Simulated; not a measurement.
# Sc2Ce2Si2, PBE +U: a self-consistent calculation at fixed positions

Program: an electronic-structure code (development build), plane waves with its own PAW datasets. The cell matches entry 9008356 of the Crystallography Open Database, at 0.985 times its volume per atom.

## Input

Lengths are in Å, energies in eV and positions fractional. Keys for the starting density, mixing and convergence are left out.

```yaml
crystal:
  lattice:
    - [0.0, 4.273006, 0.0]
    - [4.273006, 0.0, 0.0]
    - [2.136503, 2.136503, -7.849597]
  atoms:
    - { symbol: Sc, position: [0.5, 0.0, 0.0] }
    - { symbol: Sc, position: [0.0, 0.5, 0.0] }
    - { symbol: Ce, position: [0.326, 0.326, 0.348] }
    - { symbol: Ce, position: [0.674, 0.674, 0.652] }
    - { symbol: Si, position: [0.124, 0.124, 0.752] }
    - { symbol: Si, position: [0.876, 0.876, 0.248] }
kpoints:
  mp_grid: { grid: [5, 5, 3], shift: [0.5, 0.5, 0.5] }
magnetization:
  spin_polarized: false
scf:
  occupations: { method: cold, width: 0.0626 }
hamiltonian:
  pseudopotentials: { kind: paw }
  xc: pbe
  hubbard:
    projectors: all-electron-ortho-atomic
    sites: [{ species: Sc, l: d, u_eff: 4.26 }]
basis:
  ecutwfc: 420
```

## Result

- Free energy: -18691.6164 eV per cell, -3115.2694 eV per atom (its zero depends on the PAW datasets)
- Energy extrapolated to zero smearing: -18691.6143 eV per cell
- Valence electrons: 54
- k-points at the start of the run: 24
- Spin: not polarised

Electrons near each atom are the smooth valence density's integral over a sphere (radii in Å: Sc 1.40, Ce 1.40, Si 1.40). The spheres may overlap, only waves up to 11 Å⁻¹ are summed, and the values aren't ionic charges.

| Atom | Electrons |
|---|---|
| Sc 1 | 9.49 |
| Sc 2 | 9.49 |
| Ce 3 | 9.32 |
| Ce 4 | 9.32 |
| Si 5 | 3.37 |
| Si 6 | 3.37 |

Eigenvalues of the Hubbard occupation matrices (for one spin):

- Sc 1 3d: 0.06 0.09 0.18 0.22 0.23
- Sc 2 3d: 0.06 0.09 0.18 0.22 0.23

Long-wave Fourier components of the smooth valence density, as its integral over the cell times exp(-iG·r), in electrons:

| h k l | d, Å | Re | Im |
|---|---|---|---|
| 0 0 1 | 7.850 | 8.03 | 0.00 |
| 0 1 0 | 4.123 | -3.36 | 0.00 |
| 0 1 1 | 4.123 | -3.36 | 0.00 |
| 1 0 0 | 4.123 | -3.36 | 0.00 |
| 1 0 1 | 4.123 | -3.36 | 0.00 |
| 0 0 2 | 3.925 | 6.76 | 0.00 |
| 0 1 -1 | 3.310 | 8.44 | 0.00 |
| 1 0 -1 | 3.310 | 8.44 | 0.00 |
| 0 1 2 | 3.310 | 8.44 | 0.00 |
| 1 0 2 | 3.310 | 8.44 | 0.00 |
| 1 1 1 | 3.022 | -1.07 | 0.00 |
| 1 -1 0 | 3.022 | -1.07 | 0.00 |
| 1 1 0 | 2.820 | -16.3 | 0.00 |
| 1 1 2 | 2.820 | -16.3 | 0.00 |

This state isn't known to be the ground state.
